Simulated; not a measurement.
# Na2Au4, BLYP: a self-consistent calculation at fixed positions

Program: an electronic-structure code (development build), plane waves with its own PAW datasets. The cell is strained, with displaced atoms. It was generated, and needn't be a real material.

## Input

Lengths are in Å, energies in eV and positions fractional. Keys for the starting density, mixing and convergence are left out.

```yaml
crystal:
  lattice:
    - [0.008256, 3.907928, 3.974238]
    - [3.900236, 0.037194, 3.9453]
    - [3.941627, 3.920381, -0.004197]
  atoms:
    - { symbol: Na, position: [0.001115, 0.035066, 0.017136] }
    - { symbol: Na, position: [0.279992, 0.230804, 0.221611] }
    - { symbol: Au, position: [0.69155, 0.569655, 0.624994] }
    - { symbol: Au, position: [0.113282, 0.679109, 0.579215] }
    - { symbol: Au, position: [0.630496, 0.622421, 0.127692] }
    - { symbol: Au, position: [0.606411, 0.15838, 0.565839] }
kpoints:
  mp_grid: { grid: [4, 4, 4], shift: [0.0, 0.0, 0.0] }
magnetization:
  spin_polarized: false
scf:
  occupations: { method: methfessel_paxton, width: 0.0276 }
  lower_state_search: "off"
hamiltonian:
  pseudopotentials: { kind: paw }
  xc: blyp
basis:
  ecutwfc: 420
```

## Result

- Free energy: -55684.8250 eV per cell, -9280.8042 eV per atom (its zero depends on the PAW datasets)
- Energy extrapolated to zero smearing: -55684.8250 eV per cell
- Valence electrons: 94
- k-points at the start of the run: 36
- Spin: not polarised

Electrons near each atom are the smooth valence density's integral over a sphere (radii in Å: Na 1.40, Au 1.40). The spheres may overlap, only waves up to 11 Å⁻¹ are summed, and the values aren't ionic charges.

| Atom | Electrons |
|---|---|
| Na 1 | 8.34 |
| Na 2 | 8.30 |
| Au 3 | 17.93 |
| Au 4 | 17.95 |
| Au 5 | 17.96 |
| Au 6 | 17.98 |

Long-wave Fourier components of the smooth valence density, as its integral over the cell times exp(-iG·r), in electrons:

| h k l | d, Å | Re | Im |
|---|---|---|---|
| 0 0 1 | 4.554 | -18.6 | 4.90 |
| 1 1 1 | 4.548 | -11.2 | -19.6 |
| 1 0 0 | 4.534 | -10.1 | 17.3 |
| 0 1 0 | 4.490 | -14.6 | 8.72 |
| 1 1 0 | 3.962 | 3.67 | -1.71 |
| 0 1 1 | 3.917 | 1.74 | -3.84 |
| 1 0 1 | 3.895 | -3.46 | 1.20 |
| 1 0 -1 | 2.797 | 11.3 | -6.31 |
| 2 1 1 | 2.787 | 12.9 | 4.89 |
| 1 1 2 | 2.780 | 9.17 | 10.3 |
| 1 2 1 | 2.773 | 11.5 | -9.32 |
| 0 1 -1 | 2.769 | 11.7 | 1.87 |
| 1 -1 0 | 2.744 | 10.7 | -16.4 |
| 2 1 0 | 2.390 | 24.2 | 11.7 |

This state isn't known to be the ground state.
